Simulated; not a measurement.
# Ga9Nd2, PBE: a self-consistent calculation at fixed positions

Program: an electronic-structure code (development build), plane waves with its own PAW datasets. The cell is a known structure type with other elements put in, then strained and with its atoms displaced. It was generated, and needn't be a real material.

## Input

Lengths are in Å, energies in eV and positions fractional. Keys for the starting density, mixing and convergence are left out.

```yaml
crystal:
  lattice:
    - [7.74685, -0.209111, -0.22867]
    - [-4.054521, 6.943528, 0.202532]
    - [-0.122203, 0.054425, 4.143967]
  atoms:
    - { symbol: Ga, position: [0.198595, 0.008317, 0.016196] }
    - { symbol: Ga, position: [0.802327, 0.814998, 0.000198] }
    - { symbol: Ga, position: [0.005167, 0.187166, 0.995259] }
    - { symbol: Nd, position: [0.329707, 0.670608, 0.996909] }
    - { symbol: Nd, position: [0.66882, 0.332201, 1.1e-05] }
    - { symbol: Ga, position: [0.376121, 0.004545, 0.496625] }
    - { symbol: Ga, position: [0.621047, 0.611743, 0.508919] }
    - { symbol: Ga, position: [0.992895, 0.375287, 0.50318] }
    - { symbol: Ga, position: [0.710184, 0.998554, 0.494005] }
    - { symbol: Ga, position: [0.283933, 0.289815, 0.502651] }
    - { symbol: Ga, position: [0.989949, 0.700794, 0.50338] }
kpoints:
  mp_grid: { grid: [3, 3, 4], shift: [0.0, 0.0, 0.5] }
magnetization:
  spin_polarized: false
scf:
  occupations: { method: fermi_dirac }
  lower_state_search: "off"
hamiltonian:
  pseudopotentials: { kind: paw }
  xc: pbe
basis:
  ecutwfc: 420
```

## Result

- Free energy: -48709.4440 eV per cell, -4428.1313 eV per atom (its zero depends on the PAW datasets)
- Energy extrapolated to zero smearing: -48708.7919 eV per cell
- Valence electrons: 145
- k-points at the start of the run: 18
- Spin: not polarised

Electrons near each atom are the smooth valence density's integral over a sphere (radii in Å: Ga 1.40, Nd 1.40). The spheres may overlap, only waves up to 11 Å⁻¹ are summed, and the values aren't ionic charges.

| Atom | Electrons |
|---|---|
| Ga 1 | 12.21 |
| Ga 2 | 12.19 |
| Ga 3 | 12.18 |
| Nd 4 | 11.54 |
| Nd 5 | 11.55 |
| Ga 6 | 12.24 |
| Ga 7 | 12.25 |
| Ga 8 | 12.23 |
| Ga 9 | 11.99 |
| Ga 10 | 12.03 |
| Ga 11 | 12.02 |

Long-wave Fourier components of the smooth valence density, as its integral over the cell times exp(-iG·r), in electrons:

| h k l | d, Å | Re | Im |
|---|---|---|---|
| 1 -1 0 | 6.883 | 9.71 | -0.29 |
| 0 1 0 | 6.830 | 9.48 | -1.73 |
| 1 0 0 | 6.581 | 9.36 | 0.57 |
| 0 0 1 | 4.138 | -13.6 | -0.01 |
| 1 -2 0 | 4.016 | -9.25 | -9.45 |
| 2 -1 0 | 3.864 | -11.5 | 12.1 |
| 1 1 0 | 3.836 | -13.1 | -13.3 |
| 1 -1 -1 | 3.650 | 9.41 | 0.80 |
| 0 1 1 | 3.577 | 9.98 | -1.76 |
| 1 0 -1 | 3.564 | 8.40 | -1.28 |
| 0 1 -1 | 3.502 | 10.3 | 2.69 |
| 1 -1 1 | 3.451 | 7.48 | 1.60 |
| 1 0 1 | 3.444 | 6.82 | -1.04 |
| 2 -2 0 | 3.441 | -7.90 | 1.80 |

This state isn't known to be the ground state.
